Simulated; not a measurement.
# Cu4Cl3IO2, PBE: a self-consistent calculation at fixed positions

Program: an electronic-structure code (development build), plane waves with its own PAW datasets. The cell is a crystal's, with a point defect. It was generated, and needn't be a real material.

## Input

Lengths are in Å, energies in eV and positions fractional. Keys for the starting density, mixing and convergence are left out.

```yaml
crystal:
  lattice:
    - [-3.948119, 4.673882, -0.101856]
    - [4.185481, 0.081784, 5.037018]
    - [4.054716, 4.756845, 0.181605]
  atoms:
    - { symbol: Cu, position: [0.480598, 0.974366, 0.445057] }
    - { symbol: Cu, position: [0.502473, 0.027519, 0.994904] }
    - { symbol: Cu, position: [0.989345, 0.465943, 0.515913] }
    - { symbol: Cu, position: [0.528927, 0.511739, 0.482664] }
    - { symbol: Cl, position: [0.326198, 0.620936, 0.94296] }
    - { symbol: I, position: [0.917885, 0.85936, 0.3311] }
    - { symbol: Cl, position: [0.67939, 0.33954, 0.051734] }
    - { symbol: Cl, position: [0.035769, 0.09651, 0.721066] }
    - { symbol: O, position: [0.579971, 0.246722, 0.659534] }
    - { symbol: O, position: [0.409517, 0.771113, 0.340833] }
kpoints:
  mp_grid: { grid: [4, 4, 4], shift: [0.5, 0.5, 0.5] }
magnetization:
  spin_polarized: false
scf:
  occupations: { method: methfessel_paxton, width: 0.0178 }
  lower_state_search: "off"
hamiltonian:
  pseudopotentials: { kind: paw }
  xc: pbe
total_charge: -1
basis:
  ecutwfc: 420
```

## Result

- Free energy: -38375.5401 eV per cell, -3837.5540 eV per atom (its zero depends on the PAW datasets)
- Energy extrapolated to zero smearing: -38375.5402 eV per cell
- Valence electrons: 127
- k-points at the start of the run: 32
- Spin: not polarised

Electrons near each atom are the smooth valence density's integral over a sphere (radii in Å: Cu 1.40, Cl 1.28, I 1.40, O 0.95). The spheres may overlap, only waves up to 11 Å⁻¹ are summed, and the values aren't ionic charges.

| Atom | Electrons |
|---|---|
| Cu 1 | 19.36 |
| Cu 2 | 19.52 |
| Cu 3 | 18.51 |
| Cu 4 | 19.36 |
| Cl 5 | 6.20 |
| I 6 | 15.43 |
| Cl 7 | 6.43 |
| Cl 8 | 6.25 |
| O 9 | 5.74 |
| O 10 | 5.82 |

Long-wave Fourier components of the smooth valence density, as its integral over the cell times exp(-iG·r), in electrons:

| h k l | d, Å | Re | Im |
|---|---|---|---|
| 0 1 1 | 5.372 | 42.9 | -18.0 |
| 1 -1 0 | 5.239 | -26.5 | -4.16 |
| 0 0 1 | 5.060 | -36.0 | -11.7 |
| 1 0 0 | 5.032 | -30.4 | 7.77 |
| 0 1 0 | 4.885 | 7.00 | 4.08 |
| 1 0 1 | 4.714 | -2.45 | -1.61 |
| 1 -1 -1 | 3.993 | -6.04 | 2.07 |
| 1 1 1 | 3.419 | 5.96 | 13.8 |
| 1 -1 1 | 3.366 | -7.72 | -4.00 |
| 1 -2 -1 | 3.208 | 6.24 | -8.32 |
| 0 1 2 | 3.078 | -34.3 | 8.78 |
| 2 -1 0 | 3.016 | 29.0 | 10.6 |
| 1 0 -1 | 2.987 | -7.95 | -6.75 |
| 0 2 1 | 2.961 | -6.41 | -19.1 |

This state isn't known to be the ground state.
